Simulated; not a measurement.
# Y5K5S10Sr2Si2Zn2, PBE: a self-consistent calculation at fixed positions

Program: an electronic-structure code (development build), plane waves with its own PAW datasets. The cell is a stack of two films. It was generated, and needn't be a real material.

## Input

Lengths are in Å, energies in eV and positions fractional. Keys for the starting density, mixing and convergence are left out.

```yaml
crystal:
  lattice:
    - [4.195546, 0.01634, 0.018759]
    - [0.035615, 9.00173, 0.012624]
    - [0.084674, 0.026143, 18.645813]
  atoms:
    - { symbol: "Y", position: [0.966847, 0.947588, 0.077015] }
    - { symbol: "Y", position: [0.511307, 0.732947, 0.226518] }
    - { symbol: "Y", position: [0.002349, 0.539198, 0.358906] }
    - { symbol: "Y", position: [0.508316, 0.290377, 0.502994] }
    - { symbol: "Y", position: [0.975133, 0.084495, 0.65425] }
    - { symbol: K, position: [0.991566, 0.43671, 0.066722] }
    - { symbol: K, position: [0.477247, 0.237978, 0.219597] }
    - { symbol: K, position: [0.992451, 0.022471, 0.368834] }
    - { symbol: K, position: [0.45304, 0.795508, 0.512767] }
    - { symbol: K, position: [0.991386, 0.592067, 0.660644] }
    - { symbol: S, position: [0.499824, 0.165497, 0.064438] }
    - { symbol: S, position: [0.001712, 0.934753, 0.203896] }
    - { symbol: S, position: [0.490532, 0.716592, 0.351669] }
    - { symbol: S, position: [0.012158, 0.522483, 0.500763] }
    - { symbol: S, position: [0.481339, 0.308167, 0.648154] }
    - { symbol: S, position: [0.492572, 0.749492, 0.079455] }
    - { symbol: S, position: [0.012871, 0.517787, 0.224824] }
    - { symbol: S, position: [0.485616, 0.294264, 0.378671] }
    - { symbol: S, position: [0.967953, 0.087116, 0.519145] }
    - { symbol: S, position: [0.469068, 0.86511, 0.667647] }
    - { symbol: Sr, position: [0.139512, 0.237916, 0.861898] }
    - { symbol: Sr, position: [0.138181, 0.72362, 0.860945] }
    - { symbol: Si, position: [0.622701, 0.465321, 0.935773] }
    - { symbol: Si, position: [0.651424, 0.999643, 0.786475] }
    - { symbol: Zn, position: [0.660752, 0.982705, 0.930238] }
    - { symbol: Zn, position: [0.647854, 0.476926, 0.794054] }
kpoints:
  mp_grid: { grid: [4, 2, 1], shift: [0.5, 0.5, 0.0] }
magnetization:
  spin_polarized: false
scf:
  occupations: { method: methfessel_paxton, width: 0.0666 }
  lower_state_search: "off"
hamiltonian:
  pseudopotentials: { kind: paw }
  xc: pbe
basis:
  ecutwfc: 420
```

## Result

- Free energy: -50981.3059 eV per cell, -1960.8195 eV per atom (its zero depends on the PAW datasets)
- Energy extrapolated to zero smearing: -50981.3039 eV per cell
- Valence electrons: 212
- k-points at the start of the run: 4
- Spin: not polarised

Electrons near each atom are the smooth valence density's integral over a sphere (radii in Å: Y 1.40, K 1.40, S 1.32, Sr 1.40, Si 1.40, Zn 1.40). The spheres may overlap, only waves up to 11 Å⁻¹ are summed, and the values aren't ionic charges.

| Atom | Electrons |
|---|---|
| Y 1 | 8.94 |
| Y 2 | 8.98 |
| Y 3 | 8.93 |
| Y 4 | 8.98 |
| Y 5 | 8.82 |
| K 6 | 7.88 |
| K 7 | 7.87 |
| K 8 | 7.87 |
| K 9 | 7.87 |
| K 10 | 7.87 |
| S 11 | 5.27 |
| S 12 | 5.49 |
| S 13 | 5.60 |
| S 14 | 5.36 |
| S 15 | 5.30 |
| S 16 | 5.34 |
| S 17 | 5.43 |
| S 18 | 5.49 |
| S 19 | 5.47 |
| S 20 | 5.28 |
| Sr 21 | 8.02 |
| Sr 22 | 7.98 |
| Si 23 | 2.96 |
| Si 24 | 3.02 |
| Zn 25 | 11.03 |
| Zn 26 | 11.05 |

Long-wave Fourier components of the smooth valence density, as its integral over the cell times exp(-iG·r), in electrons:

| h k l | d, Å | Re | Im |
|---|---|---|---|
| 0 0 1 | 18.645 | -3.94 | -3.53 |
| 0 0 2 | 9.323 | -1.69 | 1.65 |
| 0 1 0 | 9.002 | 1.23 | -0.11 |
| 0 1 1 | 8.115 | 19.1 | 6.69 |
| 0 1 -1 | 8.098 | 1.27 | 5.05 |
| 0 1 2 | 6.484 | 14.2 | -19.8 |
| 0 1 -2 | 6.467 | 13.3 | 1.84 |
| 0 0 3 | 6.215 | -6.73 | 2.41 |
| 0 1 3 | 5.121 | 3.52 | 12.0 |
| 0 1 -3 | 5.108 | 10.3 | -6.73 |
| 0 0 4 | 4.661 | -13.0 | -4.25 |
| 0 2 0 | 4.501 | 10.4 | -0.21 |
| 0 2 1 | 4.378 | 10.7 | 19.9 |
| 0 2 -1 | 4.372 | 8.67 | 1.04 |

This state isn't known to be the ground state.
